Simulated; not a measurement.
# Ru3B2Ce, r2SCAN with spin-orbit coupling: a self-consistent calculation at fixed positions

Program: an electronic-structure code (development build), plane waves with its own PAW datasets. The cell is strained, with displaced atoms. It was generated, and needn't be a real material.

## Input

Lengths are in Å, energies in eV and positions fractional. Keys for the starting density, mixing and convergence are left out.

```yaml
crystal:
  lattice:
    - [5.65964038, -0.10959483, -0.04291687]
    - [-2.92473205, 4.89844606, -0.03968048]
    - [-0.02322496, -0.03820448, 2.98379876]
  atoms:
    - { symbol: Ru, position: [0.49951535, 0.00337354, 0.49235758], spin: 2, spin_axis: [-0.00778, -0.0128, 0.99989] }
    - { symbol: Ru, position: [0.49595531, 0.5006069, 0.50225768], spin: -2, spin_axis: [-0.00778, -0.0128, 0.99989] }
    - { symbol: Ru, position: [0.98692033, 0.50282476, 0.5198928], spin: 2, spin_axis: [-0.00778, -0.0128, 0.99989] }
    - { symbol: B, position: [0.32095128, 0.66093828, 0.99437599] }
    - { symbol: B, position: [0.66660209, 0.33170045, 0.00925884] }
    - { symbol: Ce, position: [0.00015803, 0.0105041, 0.00319655], spin: -1, spin_axis: [-0.00778, -0.0128, 0.99989] }
kpoints:
  mp_grid: { grid: [4, 4, 6], shift: [0.0, 0.5, 0.5] }
magnetization:
  noncollinear: true
  spin_orbit: true
scf:
  occupations: { method: fermi_dirac }
hamiltonian:
  pseudopotentials: { kind: paw_fr }
  xc: r2scan
basis:
  ecutwfc: 500
```

## Result

- Free energy: -24543.9123 eV per cell, -4090.6521 eV per atom (its zero depends on the PAW datasets)
- Energy extrapolated to zero smearing: -24543.8236 eV per cell
- Valence electrons: 66
- k-points at the start of the run: 96
- Spin: spinor wavefunctions
- Total spin moment of the cell: about (0.0, 0.0, 0.0) μB

Electrons near each atom are the smooth valence density's integral over a sphere (radii in Å: Ru 1.40, B 1.15, Ce 1.40). The spheres may overlap, only waves up to 11 Å⁻¹ are summed, and the values aren't ionic charges. The spin moments are the program's own, under a smooth weight round each atom that overlaps its neighbours', so an atom can show some of a neighbour's spin and they needn't add up to the total.

| Atom | Electrons | Spin moment (x, y, z), μB |
|---|---|---|
| Ru 1 | 15.47 | 0.00, 0.00, 0.01 |
| Ru 2 | 15.41 | 0.00, 0.00, 0.00 |
| Ru 3 | 15.55 | 0.00, 0.00, 0.01 |
| B 4 | 3.07 | 0.00, 0.00, 0.00 |
| B 5 | 3.17 | 0.00, 0.00, 0.00 |
| Ce 6 | 9.43 | 0.00, 0.00, -0.01 |

Long-wave Fourier components of the smooth valence density, as its integral over the cell times exp(-iG·r), in electrons:

| h k l | d, Å | Re | Im |
|---|---|---|---|
| 1 -1 0 | 4.969 | -7.31 | -0.76 |
| 0 1 0 | 4.840 | -7.31 | -0.59 |
| 1 0 0 | 4.802 | -7.13 | 0.61 |
| 0 0 1 | 2.983 | -21.5 | 0.76 |
| 1 -2 0 | 2.851 | -2.84 | 0.86 |
| 2 -1 0 | 2.828 | -2.63 | -1.54 |
| 1 1 0 | 2.756 | -2.86 | -0.33 |
| 0 1 -1 | 2.569 | 10.5 | 1.36 |
| 1 0 -1 | 2.564 | 10.6 | -1.74 |
| 1 -1 -1 | 2.558 | 10.2 | 1.53 |
| 1 -1 1 | 2.556 | 10.2 | 0.39 |
| 0 1 1 | 2.510 | 9.91 | -1.79 |
| 1 0 1 | 2.504 | 10.2 | 0.77 |
| 2 -2 0 | 2.485 | 25.6 | 2.78 |

This state isn't known to be the ground state. An open f shell has many self-consistent states, and a run often ends in a higher one.
